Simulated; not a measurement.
# IrInSr2O6, PBE: a self-consistent calculation at fixed positions

Program: an electronic-structure code (development build), plane waves with its own PAW datasets. The cell is a known structure type with other elements put in, at an estimated volume. It was generated, and needn't be a real material.

## Input

Lengths are in Å, energies in eV and positions fractional. Keys for the starting density, mixing and convergence are left out.

```yaml
crystal:
  lattice:
    - [0.0, 4.13515862, 4.13515862]
    - [4.13515862, 0.0, 4.13515862]
    - [4.13515862, 4.13515862, 0.0]
  atoms:
    - { symbol: Ir, position: [0.0, 0.0, 0.0], spin: 1.0 }
    - { symbol: In, position: [0.5, 0.5, 0.5] }
    - { symbol: Sr, position: [0.25, 0.25, 0.25] }
    - { symbol: Sr, position: [0.75, 0.75, 0.75] }
    - { symbol: O, position: [0.761174987, 0.238825013, 0.238825013] }
    - { symbol: O, position: [0.238825013, 0.761174987, 0.761174987] }
    - { symbol: O, position: [0.238825013, 0.761174987, 0.238825013] }
    - { symbol: O, position: [0.761174987, 0.238825013, 0.761174987] }
    - { symbol: O, position: [0.238825013, 0.238825013, 0.761174987] }
    - { symbol: O, position: [0.761174987, 0.761174987, 0.238825013] }
kpoints:
  mp_grid: { grid: [4, 4, 4], shift: [0.0, 0.0, 0.0] }
magnetization:
  spin_polarized: true
scf:
  occupations: { method: fermi_dirac, width: 0.074 }
hamiltonian:
  pseudopotentials: { kind: paw }
  xc: pbe
basis:
  ecutwfc: 420
```

## Result

- Free energy: -28029.0220 eV per cell, -2802.9022 eV per atom (its zero depends on the PAW datasets)
- Energy extrapolated to zero smearing: -28028.9829 eV per cell
- Valence electrons: 86
- k-points at the start of the run: 8
- Spin: collinear
- Total spin moment of the cell: about 1.9 μB

Electrons near each atom are the smooth valence density's integral over a sphere (radii in Å: Ir 1.40, In 1.40, Sr 1.40, O 0.95). The spheres may overlap, only waves up to 11 Å⁻¹ are summed, and the values aren't ionic charges. The spin moments are the program's own, from other spheres that don't overlap.

| Atom | Electrons | Spin moment, μB |
|---|---|---|
| Ir 1 | 16.54 | 0.78 |
| In 2 | 11.62 | 0.00 |
| Sr 3 | 7.95 | 0.00 |
| Sr 4 | 7.95 | 0.00 |
| O 5 | 5.67 | 0.11 |
| O 6 | 5.67 | 0.11 |
| O 7 | 5.67 | 0.11 |
| O 8 | 5.67 | 0.11 |
| O 9 | 5.67 | 0.11 |
| O 10 | 5.67 | 0.11 |

Long-wave Fourier components of the smooth valence density, as the integral over the cell of the density times exp(-iG·r), in electrons:

| h k l | d, Å | Re | Im |
|---|---|---|---|
| 0 0 1 | 4.775 | 5.52 | 0.00 |
| 0 1 0 | 4.775 | 5.52 | 0.00 |
| 1 0 0 | 4.775 | 5.52 | 0.00 |
| 1 1 1 | 4.775 | 5.52 | 0.00 |
| 0 1 1 | 4.135 | 19.6 | 0.00 |
| 1 0 1 | 4.135 | 19.6 | 0.00 |
| 1 1 0 | 4.135 | 19.6 | 0.00 |
| 0 1 -1 | 2.924 | 17.0 | 0.00 |
| 1 0 -1 | 2.924 | 17.0 | 0.00 |
| 1 1 2 | 2.924 | 17.0 | 0.00 |
| 1 2 1 | 2.924 | 17.0 | 0.00 |
| 1 -1 0 | 2.924 | 17.0 | 0.00 |
| 2 1 1 | 2.924 | 17.0 | 0.00 |
| 0 1 2 | 2.494 | 1.08 | 0.00 |

This state isn't known to be the ground state.
